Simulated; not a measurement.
# Ba2O6MnW, a composed functional: a self-consistent calculation at fixed positions

Program: an electronic-structure code (development build), plane waves with its own PAW datasets. The cell is strained, with displaced atoms. It was generated, and needn't be a real material.

## Input

Lengths are in Å, energies in eV and positions fractional. Keys for the starting density, mixing and convergence are left out.

```yaml
crystal:
  lattice:
    - [-0.095604, 4.158811, 4.15928]
    - [4.064782, -0.041376, 4.105052]
    - [4.094225, 4.134025, -0.070818]
  atoms:
    - { symbol: Ba, position: [0.236557, 0.259644, 0.254541] }
    - { symbol: Ba, position: [0.766284, 0.773201, 0.724439] }
    - { symbol: O, position: [0.737842, 0.261767, 0.247902] }
    - { symbol: O, position: [0.240718, 0.747485, 0.243714] }
    - { symbol: O, position: [0.261725, 0.753583, 0.747143] }
    - { symbol: O, position: [0.737625, 0.275556, 0.726758] }
    - { symbol: O, position: [0.232379, 0.261953, 0.77057] }
    - { symbol: O, position: [0.763423, 0.716453, 0.254102] }
    - { symbol: Mn, position: [0.984421, 0.005611, 0.983054] }
    - { symbol: W, position: [0.485994, 0.480325, 0.500284] }
kpoints:
  mp_grid: { grid: [4, 4, 4], shift: [0.5, 0.5, 0.0] }
magnetization:
  spin_polarized: false
scf:
  occupations: { method: cold, width: 0.0199 }
  lower_state_search: "off"
hamiltonian:
  pseudopotentials: { kind: paw }
  xc: { exchange: { rpbe: 0.46, slater: 0.54 }, correlation: pbesol }
basis:
  ecutwfc: 420
```

## Result

- Free energy: -29116.6303 eV per cell, -2911.6630 eV per atom (its zero depends on the PAW datasets)
- Energy extrapolated to zero smearing: -29116.6297 eV per cell
- Valence electrons: 85
- k-points at the start of the run: 32
- Spin: not polarised

Electrons near each atom are the smooth valence density's integral over a sphere (radii in Å: Ba 1.40, O 0.95, Mn 1.40, W 1.40). The spheres may overlap, only waves up to 11 Å⁻¹ are summed, and the values aren't ionic charges.

| Atom | Electrons |
|---|---|
| Ba 1 | 7.37 |
| Ba 2 | 7.37 |
| O 3 | 5.63 |
| O 4 | 5.58 |
| O 5 | 5.58 |
| O 6 | 5.62 |
| O 7 | 5.62 |
| O 8 | 5.57 |
| Mn 9 | 14.51 |
| W 10 | 12.68 |

Long-wave Fourier components of the smooth valence density, as the integral over the cell of the density times exp(-iG·r), in electrons:

| h k l | d, Å | Re | Im |
|---|---|---|---|
| 1 0 0 | 4.864 | 3.58 | 0.32 |
| 0 0 1 | 4.825 | 0.99 | 1.15 |
| 0 1 0 | 4.779 | 0.14 | -1.68 |
| 1 1 1 | 4.716 | 1.60 | 0.10 |
| 1 0 1 | 4.167 | 20.8 | 0.47 |
| 1 1 0 | 4.166 | 20.9 | 2.60 |
| 0 1 1 | 4.125 | 20.7 | 2.88 |
| 1 0 -1 | 2.977 | 15.1 | -0.84 |
| 1 -1 0 | 2.955 | 14.8 | -0.43 |
| 0 1 -1 | 2.953 | 15.0 | -2.07 |
| 2 1 1 | 2.940 | 14.2 | 2.60 |
| 1 1 2 | 2.908 | 14.1 | 2.25 |
| 1 2 1 | 2.888 | 14.2 | 2.90 |
| 2 1 0 | 2.532 | 1.64 | -0.09 |

This state isn't known to be the ground state. Spin polarisation was switched off, and a magnetic state may lie much lower.
